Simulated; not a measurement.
# Si2Tb, r2SCAN +U: a self-consistent calculation at fixed positions

Program: an electronic-structure code (development build), plane waves with its own PAW datasets. The cell is strained, with displaced atoms. It was generated, and needn't be a real material.

## Input

Lengths are in Å, energies in eV and positions fractional. Keys for the starting density, mixing and convergence are left out.

```yaml
crystal:
  lattice:
    - [3.912367, 0.075342, 0.061755]
    - [-1.890935, 3.336563, -0.083562]
    - [0.066555, -0.065563, 4.062082]
  atoms:
    - { symbol: Si, position: [0.261877, 0.66038, 0.542093], spin: 0.0 }
    - { symbol: Si, position: [0.651232, 0.334095, 0.499577], spin: 0.0 }
    - { symbol: Tb, position: [0.99156, 0.039288, 0.005073], spin: 6.0 }
kpoints:
  mp_grid: { grid: [5, 5, 5], shift: [0.0, 0.0, 0.0] }
magnetization:
  spin_polarized: true
scf:
  occupations: { method: cold, width: 0.1477 }
hamiltonian:
  pseudopotentials: { kind: paw }
  xc: r2scan
  hubbard:
    projectors: all-electron-ortho-atomic
    sites: [{ species: Tb, l: f, u_eff: 2.99 }]
basis:
  ecutwfc: 500
```

## Result

- Free energy: -11236.1650 eV per cell, -3745.3883 eV per atom (its zero depends on the PAW datasets)
- Energy extrapolated to zero smearing: -11236.1650 eV per cell
- Valence electrons: 27
- k-points at the start of the run: 63
- Spin: collinear
- Total spin moment of the cell: about 6.0 μB

Electrons near each atom are the smooth valence density's integral over a sphere (radii in Å: Si 1.40, Tb 1.40). The spheres may overlap, only waves up to 11 Å⁻¹ are summed, and the values aren't ionic charges. The spin moments are the program's own, from other spheres that don't overlap.

| Atom | Electrons | Spin moment, μB |
|---|---|---|
| Si 1 | 3.91 | -0.02 |
| Si 2 | 3.89 | -0.02 |
| Tb 3 | 16.84 | 6.03 |

Eigenvalues of the Hubbard occupation matrices (spin up; spin down):

- Tb 3 4f: 1.00 1.00 1.00 1.00 1.00 1.00 1.00; 0.00 0.01 0.01 0.01 0.01 0.02 0.99

Long-wave Fourier components of the smooth valence density, as its integral over the cell times exp(-iG·r), in electrons:

| h k l | d, Å | Re | Im |
|---|---|---|---|
| 0 0 1 | 4.059 | 10.0 | 0.09 |
| 1 0 0 | 3.441 | 11.7 | 0.38 |
| 0 1 0 | 3.371 | 10.6 | -3.11 |
| 1 -1 0 | 3.325 | 10.0 | 3.20 |
| 1 0 1 | 2.641 | 10.9 | 0.31 |
| 0 1 -1 | 2.636 | 10.9 | -2.05 |
| 1 -1 1 | 2.630 | 10.6 | 2.81 |
| 1 0 -1 | 2.609 | 10.3 | 0.94 |
| 0 1 1 | 2.553 | 10.0 | -2.78 |
| 1 -1 -1 | 2.518 | 10.0 | 3.50 |
| 0 0 2 | 2.030 | 7.72 | -0.52 |
| 1 1 0 | 1.982 | 7.34 | -1.44 |
| 2 -1 0 | 1.954 | 6.83 | 2.51 |
| 1 -2 0 | 1.916 | 5.94 | 3.65 |

This state isn't known to be the ground state. An open f shell has many self-consistent states, and a run often ends in a higher one.
